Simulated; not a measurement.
# GeAg2S4Ba, PBE: a self-consistent calculation at fixed positions

Program: an electronic-structure code (development build), plane waves with its own PAW datasets. The cell matches entry 7209358 of the Crystallography Open Database, at 0.986 times its volume per atom.

## Input

Lengths are in Å, energies in eV and positions fractional. Keys for the starting density, mixing and convergence are left out.

```yaml
crystal:
  lattice:
    - [-3.397842, 3.397842, 3.989528]
    - [3.397842, -3.397842, 3.989528]
    - [3.397842, 3.397842, -3.989528]
  atoms:
    - { symbol: Ge, position: [0.5, 0.5, 0.0] }
    - { symbol: Ag, position: [0.75, 0.25, 0.5] }
    - { symbol: Ag, position: [0.25, 0.75, 0.5] }
    - { symbol: S, position: [0.5323, 0.5323, 0.3766] }
    - { symbol: S, position: [0.4677, 0.8443, 0.0] }
    - { symbol: S, position: [0.1557, 0.1557, 0.6234] }
    - { symbol: S, position: [0.8443, 0.4677, 0.0] }
    - { symbol: Ba, position: [0.0, 0.0, 0.0] }
kpoints:
  mp_grid: { grid: [4, 4, 4], shift: [0.0, 0.0, 0.0] }
magnetization:
  spin_polarized: false
scf:
  occupations: { method: tetrahedron }
  lower_state_search: "off"
hamiltonian:
  pseudopotentials: { kind: paw }
  xc: pbe
basis:
  ecutwfc: 420
```

## Result

- Free energy: -29040.0603 eV per cell, -3630.0075 eV per atom (its zero depends on the PAW datasets)
- Valence electrons: 86
- k-points at the start of the run: 13
- Spin: not polarised

Electrons near each atom are the smooth valence density's integral over a sphere (radii in Å: Ge 1.40, Ag 1.40, S 1.32, Ba 1.40). The spheres may overlap, only waves up to 11 Å⁻¹ are summed, and the values aren't ionic charges.

| Atom | Electrons |
|---|---|
| Ge 1 | 13.47 |
| Ag 2 | 18.02 |
| Ag 3 | 18.02 |
| S 4 | 5.43 |
| S 5 | 5.43 |
| S 6 | 5.43 |
| S 7 | 5.43 |
| Ba 8 | 7.34 |

Long-wave Fourier components of the smooth valence density, as its integral over the cell times exp(-iG·r), in electrons:

| h k l | d, Å | Re | Im |
|---|---|---|---|
| 0 1 0 | 5.174 | -9.25 | 0.00 |
| 0 1 -1 | 5.174 | -9.25 | 0.00 |
| 1 0 0 | 5.174 | -9.25 | 0.00 |
| 1 0 -1 | 5.174 | -9.25 | 0.00 |
| 0 0 1 | 4.805 | -11.6 | 0.00 |
| 1 -1 0 | 4.805 | -11.6 | 0.00 |
| 1 1 -1 | 3.990 | -19.4 | 0.00 |
| 1 -1 1 | 3.398 | 32.7 | 0.00 |
| 1 -1 -1 | 3.398 | 32.7 | 0.00 |
| 0 2 -1 | 3.070 | 38.3 | 8.74 |
| 1 1 0 | 3.070 | 38.3 | -8.74 |
| 2 0 -1 | 3.070 | 38.3 | 8.74 |
| 1 1 -2 | 3.070 | 38.3 | -8.74 |
| 0 1 1 | 2.840 | -4.76 | 5.26 |

This state isn't known to be the ground state.
